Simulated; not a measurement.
# Sn2Te2S, PBE: a self-consistent calculation at fixed positions

Program: an electronic-structure code (development build), plane waves with its own PAW datasets. The cell is a known structure type with other elements put in, at an estimated volume. It was generated, and needn't be a real material.

## Input

Lengths are in Å, energies in eV and positions fractional. Keys for the starting density, mixing and convergence are left out.

```yaml
crystal:
  lattice:
    - [0.866386, -4.046498, 0.0]
    - [0.866386, -1.930497, -3.556312]
    - [9.016493, 4.046498, 0.0]
  atoms:
    - { symbol: Sn, position: [0.784, 0.608, 0.176] }
    - { symbol: Sn, position: [0.216, 0.392, 0.824] }
    - { symbol: Te, position: [0.576, 0.212, 0.364] }
    - { symbol: Te, position: [0.424, 0.788, 0.636] }
    - { symbol: S, position: [0.0, 0.0, 0.0] }
kpoints:
  mp_grid: { grid: [5, 5, 2], shift: [0.0, 0.0, 0.0] }
magnetization:
  spin_polarized: false
scf:
  occupations: { method: fermi_dirac }
  lower_state_search: "off"
hamiltonian:
  pseudopotentials: { kind: paw }
  xc: pbe
basis:
  ecutwfc: 420
```

## Result

- Free energy: -26911.4590 eV per cell, -5382.2918 eV per atom (its zero depends on the PAW datasets)
- Energy extrapolated to zero smearing: -26911.4143 eV per cell
- Valence electrons: 66
- k-points at the start of the run: 18
- Spin: not polarised

Electrons near each atom are the smooth valence density's integral over a sphere (radii in Å: Sn 1.40, Te 1.40, S 1.32). The spheres may overlap, only waves up to 11 Å⁻¹ are summed, and the values aren't ionic charges.

| Atom | Electrons |
|---|---|
| Sn 1 | 12.07 |
| Sn 2 | 12.07 |
| Te 3 | 14.05 |
| Te 4 | 14.05 |
| S 5 | 5.18 |

Long-wave Fourier components of the smooth valence density, as its integral over the cell times exp(-iG·r), in electrons:

| h k l | d, Å | Re | Im |
|---|---|---|---|
| 0 0 1 | 9.590 | -2.50 | 0.00 |
| 0 0 2 | 4.795 | -12.2 | 0.00 |
| 0 1 0 | 3.556 | -5.95 | 0.00 |
| 1 0 -1 | 3.556 | -5.96 | 0.00 |
| 1 1 0 | 3.556 | -5.95 | 0.00 |
| 0 1 1 | 3.478 | -11.6 | 0.00 |
| 1 0 0 | 3.478 | -11.6 | 0.00 |
| 1 1 -1 | 3.478 | -11.6 | 0.00 |
| 0 1 -1 | 3.208 | -1.16 | 0.00 |
| 1 0 -2 | 3.208 | -1.16 | 0.00 |
| 1 1 1 | 3.208 | -1.16 | 0.00 |
| 0 0 3 | 3.197 | 2.71 | 0.00 |
| 0 1 2 | 3.042 | 36.2 | 0.00 |
| 1 0 1 | 3.042 | 36.2 | 0.00 |

This state isn't known to be the ground state.
